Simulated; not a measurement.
# MgAlF5, a composed functional: a self-consistent calculation at fixed positions

Program: an electronic-structure code (development build), plane waves with its own PAW datasets. The cell is a known structure type with other elements put in, at an estimated volume, with no exact symmetry. It was generated, and needn't be a real material.

## Input

Lengths are in Å, energies in eV and positions fractional. Keys for the starting density, mixing and convergence are left out.

```yaml
crystal:
  lattice:
    - [-0.01249024, -0.03707418, 3.47561165]
    - [3.42872208, -2.99269006, 1.75703066]
    - [3.45525506, 3.00935921, -1.78265192]
  atoms:
    - { symbol: Mg, position: [0.033219, 0.990065, 0.026763] }
    - { symbol: Al, position: [0.980183, 0.498714, 0.49903] }
    - { symbol: F, position: [0.97593, 0.757502, 0.734026] }
    - { symbol: F, position: [0.990884, 0.265834, 0.253419] }
    - { symbol: F, position: [0.520125, 0.485453, 0.526652] }
    - { symbol: F, position: [0.727352, 0.790363, 0.201107] }
    - { symbol: F, position: [0.28074, 0.232649, 0.815839] }
kpoints:
  mp_grid: { grid: [6, 4, 4], shift: [0.5, 0.0, 0.0] }
magnetization:
  spin_polarized: false
scf:
  occupations: { method: fermi_dirac }
  lower_state_search: "off"
hamiltonian:
  pseudopotentials: { kind: paw }
  xc: { exchange: r2scan, correlation: pbe }
basis:
  ecutwfc: 500
```

## Result

- Free energy: -6527.1190 eV per cell, -932.4456 eV per atom (its zero depends on the PAW datasets)
- Energy extrapolated to zero smearing: -6527.1190 eV per cell
- Valence electrons: 48
- k-points at the start of the run: 48
- Spin: not polarised

Electrons near each atom are the smooth valence density's integral over a sphere (radii in Å: Mg 1.40, Al 1.40, F 0.96). The spheres may overlap, only waves up to 11 Å⁻¹ are summed, and the values aren't ionic charges.

| Atom | Electrons |
|---|---|
| Mg 1 | 10.22 |
| Al 2 | 6.44 |
| F 3 | 6.91 |
| F 4 | 6.94 |
| F 5 | 6.93 |
| F 6 | 6.87 |
| F 7 | 6.87 |

Long-wave Fourier components of the smooth valence density, as its integral over the cell times exp(-iG·r), in electrons:

| h k l | d, Å | Re | Im |
|---|---|---|---|
| 0 0 1 | 4.518 | 4.25 | -0.50 |
| 0 1 0 | 4.497 | 2.53 | -0.26 |
| 0 1 1 | 3.442 | 13.5 | -2.27 |
| 1 0 -1 | 3.111 | 1.04 | -0.45 |
| 1 1 0 | 3.093 | 0.15 | -0.23 |
| 1 1 -1 | 3.031 | 9.08 | -0.42 |
| 0 1 -1 | 2.982 | 14.2 | 1.96 |
| 1 0 0 | 2.975 | 11.0 | 0.49 |
| 1 0 -2 | 2.284 | -12.3 | -0.76 |
| 1 2 0 | 2.265 | -9.23 | -0.07 |
| 0 0 2 | 2.259 | -5.68 | -3.53 |
| 1 -1 -1 | 2.255 | -7.31 | -1.64 |
| 0 2 0 | 2.249 | -6.76 | 4.16 |
| 1 1 1 | 2.246 | -10.6 | -1.17 |

This state isn't known to be the ground state.
